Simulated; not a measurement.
# Bi2CaC2O8Zn3Sr6, PBEsol: a self-consistent calculation at fixed positions

Program: an electronic-structure code (development build), plane waves with its own PAW datasets. The cell is a stack of two films. It was generated, and needn't be a real material.

## Input

Lengths are in Å, energies in eV and positions fractional. Keys for the starting density, mixing and convergence are left out.

```yaml
crystal:
  lattice:
    - [3.817444, 0.004338, -0.012096]
    - [0.004337, 3.819336, -0.010923]
    - [-0.104371, -0.094269, 32.903205]
  atoms:
    - { symbol: Bi, position: [0.120673, 0.75191, 0.264844] }
    - { symbol: Bi, position: [0.620366, 0.268112, 0.191918] }
    - { symbol: Ca, position: [0.634318, 0.233933, 0.075068] }
    - { symbol: C, position: [0.121457, 0.74662, 0.129751] }
    - { symbol: C, position: [0.086954, 0.754518, 0.016372] }
    - { symbol: O, position: [0.619032, 0.748205, 0.229063] }
    - { symbol: O, position: [0.11621, 0.247963, 0.235199] }
    - { symbol: O, position: [0.81728, 0.751203, 0.110009] }
    - { symbol: O, position: [0.412584, 0.751327, 0.112334] }
    - { symbol: O, position: [0.415744, 0.743607, 0.04113] }
    - { symbol: O, position: [0.82347, 0.757377, 0.0357] }
    - { symbol: O, position: [0.09106, 0.742892, 0.16689] }
    - { symbol: O, position: [0.607936, 0.266375, 0.29305] }
    - { symbol: Zn, position: [0.641223, 0.831631, 0.434704] }
    - { symbol: Zn, position: [0.113722, 0.309692, 0.658676] }
    - { symbol: Zn, position: [0.634571, 0.817591, 0.878642] }
    - { symbol: Sr, position: [0.155918, 0.295563, 0.495047] }
    - { symbol: Sr, position: [0.632698, 0.822977, 0.713596] }
    - { symbol: Sr, position: [0.138956, 0.324961, 0.937478] }
    - { symbol: Sr, position: [0.124524, 0.309188, 0.379752] }
    - { symbol: Sr, position: [0.6151, 0.806674, 0.601632] }
    - { symbol: Sr, position: [0.155058, 0.332485, 0.820336] }
kpoints:
  mp_grid: { grid: [5, 5, 1], shift: [0.0, 0.0, 0.0] }
magnetization:
  spin_polarized: false
scf:
  occupations: { method: fermi_dirac, width: 0.0167 }
  lower_state_search: "off"
hamiltonian:
  pseudopotentials: { kind: paw }
  xc: pbesol
basis:
  ecutwfc: 420
```

## Result

- Free energy: -62041.8426 eV per cell, -2820.0838 eV per atom (its zero depends on the PAW datasets)
- Energy extrapolated to zero smearing: -62041.8370 eV per cell
- Valence electrons: 192
- k-points at the start of the run: 13
- Spin: not polarised

Electrons near each atom are the smooth valence density's integral over a sphere (radii in Å: Bi 1.40, Ca 1.40, C 1.06, O 0.95, Zn 1.40, Sr 1.40). The spheres may overlap, only waves up to 11 Å⁻¹ are summed, and the values aren't ionic charges.

| Atom | Electrons |
|---|---|
| Bi 1 | 12.81 |
| Bi 2 | 12.69 |
| Ca 3 | 8.64 |
| C 4 | 6.26 |
| C 5 | 4.93 |
| O 6 | 5.69 |
| O 7 | 5.69 |
| O 8 | 6.05 |
| O 9 | 6.13 |
| O 10 | 5.80 |
| O 11 | 6.16 |
| O 12 | 6.02 |
| O 13 | 5.39 |
| Zn 14 | 11.12 |
| Zn 15 | 11.14 |
| Zn 16 | 11.11 |
| Sr 17 | 8.02 |
| Sr 18 | 8.04 |
| Sr 19 | 8.01 |
| Sr 20 | 8.00 |
| Sr 21 | 8.03 |
| Sr 22 | 8.02 |

Long-wave Fourier components of the smooth valence density, as its integral over the cell times exp(-iG·r), in electrons:

| h k l | d, Å | Re | Im |
|---|---|---|---|
| 0 0 1 | 32.902 | 20.2 | -35.2 |
| 0 0 2 | 16.451 | -14.3 | -20.7 |
| 0 0 3 | 10.967 | -8.70 | 3.98 |
| 0 0 4 | 8.226 | -6.26 | 15.6 |
| 0 0 5 | 6.580 | -5.86 | -44.1 |
| 0 0 6 | 5.484 | -14.0 | -7.41 |
| 0 0 7 | 4.700 | -1.41 | 4.18 |
| 0 0 8 | 4.113 | 0.97 | -5.77 |
| 0 1 0 | 3.819 | -0.46 | 16.4 |
| 1 0 0 | 3.817 | -3.33 | 4.39 |
| 0 1 -1 | 3.796 | -8.99 | 15.6 |
| 1 0 -1 | 3.795 | -6.75 | 3.88 |
| 0 1 1 | 3.791 | 5.26 | 17.1 |
| 1 0 1 | 3.789 | -1.35 | 6.74 |

This state isn't known to be the ground state.
